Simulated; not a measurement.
# Yb4Mg2S8, a composed functional: a self-consistent calculation at fixed positions

Program: an electronic-structure code (development build), plane waves with its own PAW datasets. The cell is a slab in vacuum. It was generated, and needn't be a real material.

## Input

Lengths are in Å, energies in eV and positions fractional. Keys for the starting density, mixing and convergence are left out.

```yaml
crystal:
  lattice:
    - [7.62282, 0.0, 0.0]
    - [3.793201, 6.806341, 0.0]
    - [0.0, 0.0, 18.760952]
  atoms:
    - { symbol: Yb, position: [0.765639, 0.761867, 0.153979] }
    - { symbol: Yb, position: [0.257064, 0.772932, 0.148694] }
    - { symbol: Yb, position: [0.912655, 0.929727, 0.319102] }
    - { symbol: Yb, position: [0.771048, 0.263458, 0.152891] }
    - { symbol: Mg, position: [0.247973, 0.257256, 0.27709] }
    - { symbol: Mg, position: [0.26916, 0.27081, 0.022043] }
    - { symbol: S, position: [0.430253, 0.440842, 0.066579] }
    - { symbol: S, position: [0.595255, 0.094132, 0.234656] }
    - { symbol: S, position: [0.593254, 0.591736, 0.231196] }
    - { symbol: S, position: [0.080445, 0.599254, 0.233999] }
    - { symbol: S, position: [0.929046, 0.4393, 0.066287] }
    - { symbol: S, position: [0.076527, 0.094793, 0.233546] }
    - { symbol: S, position: [0.434283, 0.937567, 0.065568] }
    - { symbol: S, position: [0.921416, 0.945353, 0.0677] }
kpoints:
  mp_grid: { grid: [3, 3, 1], shift: [0.0, 0.5, 0.0] }
magnetization:
  spin_polarized: false
scf:
  occupations: { method: gaussian, width: 0.0432 }
  lower_state_search: "off"
hamiltonian:
  pseudopotentials: { kind: paw }
  xc: { exchange: pbe, correlation: lyp }
basis:
  ecutwfc: 420
```

## Result

- Free energy: -66229.8533 eV per cell, -4730.7038 eV per atom (its zero depends on the PAW datasets)
- Energy extrapolated to zero smearing: -66229.8368 eV per cell
- Valence electrons: 164
- k-points at the start of the run: 5
- Spin: not polarised

Electrons near each atom are the smooth valence density's integral over a sphere (radii in Å: Yb 1.40, Mg 1.40, S 1.32). The spheres may overlap, only waves up to 11 Å⁻¹ are summed, and the values aren't ionic charges.

| Atom | Electrons |
|---|---|
| Yb 1 | 22.05 |
| Yb 2 | 22.01 |
| Yb 3 | 22.05 |
| Yb 4 | 22.07 |
| Mg 5 | 8.97 |
| Mg 6 | 9.02 |
| S 7 | 5.27 |
| S 8 | 5.42 |
| S 9 | 5.31 |
| S 10 | 5.41 |
| S 11 | 5.26 |
| S 12 | 5.48 |
| S 13 | 5.26 |
| S 14 | 5.23 |

Long-wave Fourier components of the smooth valence density, as its integral over the cell times exp(-iG·r), in electrons:

| h k l | d, Å | Re | Im |
|---|---|---|---|
| 0 0 1 | 18.761 | 63.6 | -123 |
| 0 0 2 | 9.380 | -44.1 | -67.9 |
| 0 1 0 | 6.806 | 20.9 | 13.2 |
| 1 0 0 | 6.659 | 21.7 | 16.4 |
| 1 1 0 | 6.643 | 15.9 | 15.6 |
| 0 1 1 | 6.398 | 8.14 | -17.8 |
| 0 1 -1 | 6.398 | -23.1 | 20.9 |
| 1 0 1 | 6.275 | 12.4 | -19.9 |
| 1 0 -1 | 6.275 | -25.6 | 20.4 |
| 1 1 1 | 6.262 | 13.7 | -26.2 |
| 1 1 -1 | 6.262 | -12.3 | 9.47 |
| 0 0 3 | 6.254 | -28.4 | -7.41 |
| 0 1 2 | 5.509 | -0.62 | -0.36 |
| 0 1 -2 | 5.509 | -26.9 | -24.1 |

This state isn't known to be the ground state.
